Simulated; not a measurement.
# Ba2Cd2Sb2F2, PBE with spin-orbit coupling: a self-consistent calculation at fixed positions

Program: an electronic-structure code (development build), plane waves with its own PAW datasets. The cell is strained, with displaced atoms. It was generated, and needn't be a real material.

## Input

Lengths are in Å, energies in eV and positions fractional. Keys for the starting density, mixing and convergence are left out.

```yaml
crystal:
  lattice:
    - [4.459304, 0.066706, -0.007524]
    - [0.066706, 4.54383, 0.086071]
    - [-0.016004, 0.183074, 9.804346]
  atoms:
    - { symbol: Ba, position: [0.28155, 0.272089, 0.351151] }
    - { symbol: Ba, position: [0.71525, 0.792217, 0.625286] }
    - { symbol: Cd, position: [0.265033, 0.719316, 0.998955] }
    - { symbol: Cd, position: [0.734996, 0.185617, 0.998019] }
    - { symbol: Sb, position: [0.202979, 0.2421, 0.815643] }
    - { symbol: Sb, position: [0.737314, 0.756638, 0.179268] }
    - { symbol: F, position: [0.226292, 0.695283, 0.500124] }
    - { symbol: F, position: [0.771455, 0.256871, 0.470902] }
kpoints:
  mp_grid: { grid: [4, 4, 2], shift: [0.5, 0.5, 0.5] }
magnetization:
  noncollinear: true
  spin_orbit: true
scf:
  occupations: { method: cold, width: 0.0431 }
hamiltonian:
  pseudopotentials: { kind: paw_fr }
  xc: pbe
basis:
  ecutwfc: 420
```

## Result

- Free energy: -43021.5910 eV per cell, -5377.6989 eV per atom (its zero depends on the PAW datasets)
- Energy extrapolated to zero smearing: -43021.5910 eV per cell
- Valence electrons: 104
- k-points at the start of the run: 16
- Spin: spinor wavefunctions, with every site's spin moment under 0.01 μB

Electrons near each atom are the smooth valence density's integral over a sphere (radii in Å: Ba 1.40, Cd 1.40, Sb 1.40, F 0.96). The spheres may overlap, only waves up to 11 Å⁻¹ are summed, and the values aren't ionic charges.

| Atom | Electrons |
|---|---|
| Ba 1 | 7.41 |
| Ba 2 | 7.37 |
| Cd 3 | 18.80 |
| Cd 4 | 18.86 |
| Sb 5 | 13.23 |
| Sb 6 | 13.29 |
| F 7 | 6.71 |
| F 8 | 6.72 |

Long-wave Fourier components of the smooth valence density, as its integral over the cell times exp(-iG·r), in electrons:

| h k l | d, Å | Re | Im |
|---|---|---|---|
| 0 0 1 | 9.799 | 25.0 | -1.56 |
| 0 0 2 | 4.899 | 28.5 | 2.19 |
| 0 1 0 | 4.540 | 2.67 | 0.50 |
| 1 0 0 | 4.458 | -1.24 | 0.43 |
| 0 1 1 | 4.180 | 16.8 | 2.91 |
| 1 0 -1 | 4.064 | -15.3 | -3.58 |
| 0 1 -1 | 4.061 | -5.75 | -0.69 |
| 1 0 1 | 4.051 | 10.4 | 3.64 |
| 0 1 2 | 3.394 | 25.4 | 1.07 |
| 1 0 -2 | 3.304 | -21.9 | -1.98 |
| 1 0 2 | 3.291 | 17.4 | 3.96 |
| 0 1 -2 | 3.269 | -24.0 | 4.06 |
| 0 0 3 | 3.266 | 5.98 | -1.59 |
| 1 1 0 | 3.229 | 11.2 | 7.74 |

This state isn't known to be the ground state.
